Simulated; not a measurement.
# Sc2Co4, a composed functional: a self-consistent calculation at fixed positions

Program: an electronic-structure code (development build), plane waves with its own PAW datasets. The cell is a known structure type with other elements put in, then strained and with its atoms displaced. It was generated, and needn't be a real material.

## Input

Lengths are in Å, energies in eV and positions fractional. Keys for the starting density, mixing and convergence are left out.

```yaml
crystal:
  lattice:
    - [0.105311, 3.498332, 3.566407]
    - [3.396032, 0.090326, 3.581391]
    - [3.371713, 3.488999, 0.114644]
  atoms:
    - { symbol: Sc, position: [0.008321, 0.025961, 0.973272] }
    - { symbol: Sc, position: [0.222759, 0.248853, 0.262996] }
    - { symbol: Co, position: [0.666234, 0.55004, 0.657125] }
    - { symbol: Co, position: [0.198718, 0.569513, 0.641203] }
    - { symbol: Co, position: [0.609182, 0.610547, 0.090507] }
    - { symbol: Co, position: [0.621106, 0.170475, 0.604447] }
kpoints:
  mp_grid: { grid: [5, 5, 5], shift: [0.0, 0.0, 0.5] }
magnetization:
  spin_polarized: false
scf:
  occupations: { method: cold, width: 0.0122 }
  lower_state_search: "off"
hamiltonian:
  pseudopotentials: { kind: paw }
  xc: { exchange: rpbe, correlation: none }
basis:
  ecutwfc: 420
```

## Result

- Free energy: -24616.0675 eV per cell, -4102.6779 eV per atom (its zero depends on the PAW datasets)
- Energy extrapolated to zero smearing: -24616.0676 eV per cell
- Valence electrons: 90
- k-points at the start of the run: 63
- Spin: not polarised

Electrons near each atom are the smooth valence density's integral over a sphere (radii in Å: Sc 1.40, Co 1.39). The spheres may overlap, only waves up to 11 Å⁻¹ are summed, and the values aren't ionic charges.

| Atom | Electrons |
|---|---|
| Sc 1 | 9.83 |
| Sc 2 | 9.81 |
| Co 3 | 17.32 |
| Co 4 | 17.44 |
| Co 5 | 17.14 |
| Co 6 | 17.51 |

Long-wave Fourier components of the smooth valence density, as its integral over the cell times exp(-iG·r), in electrons:

| h k l | d, Å | Re | Im |
|---|---|---|---|
| 1 1 1 | 4.079 | -11.6 | -12.0 |
| 0 1 0 | 3.940 | -22.8 | -2.03 |
| 1 0 0 | 3.913 | -14.7 | 9.54 |
| 0 0 1 | 3.904 | -9.03 | 17.4 |
| 1 1 0 | 3.514 | 10.5 | -2.85 |
| 1 0 1 | 3.447 | -0.96 | -1.02 |
| 0 1 1 | 3.329 | 4.85 | 0.64 |
| 2 1 1 | 2.496 | 11.8 | 15.1 |
| 1 2 1 | 2.463 | 11.1 | 5.62 |
| 0 1 -1 | 2.427 | 7.47 | 16.4 |
| 1 1 2 | 2.423 | 11.9 | -7.19 |
| 1 0 -1 | 2.373 | 10.4 | 3.54 |
| 1 -1 0 | 2.367 | 11.0 | -1.20 |
| 2 2 1 | 2.149 | 12.5 | -27.5 |

This state isn't known to be the ground state.
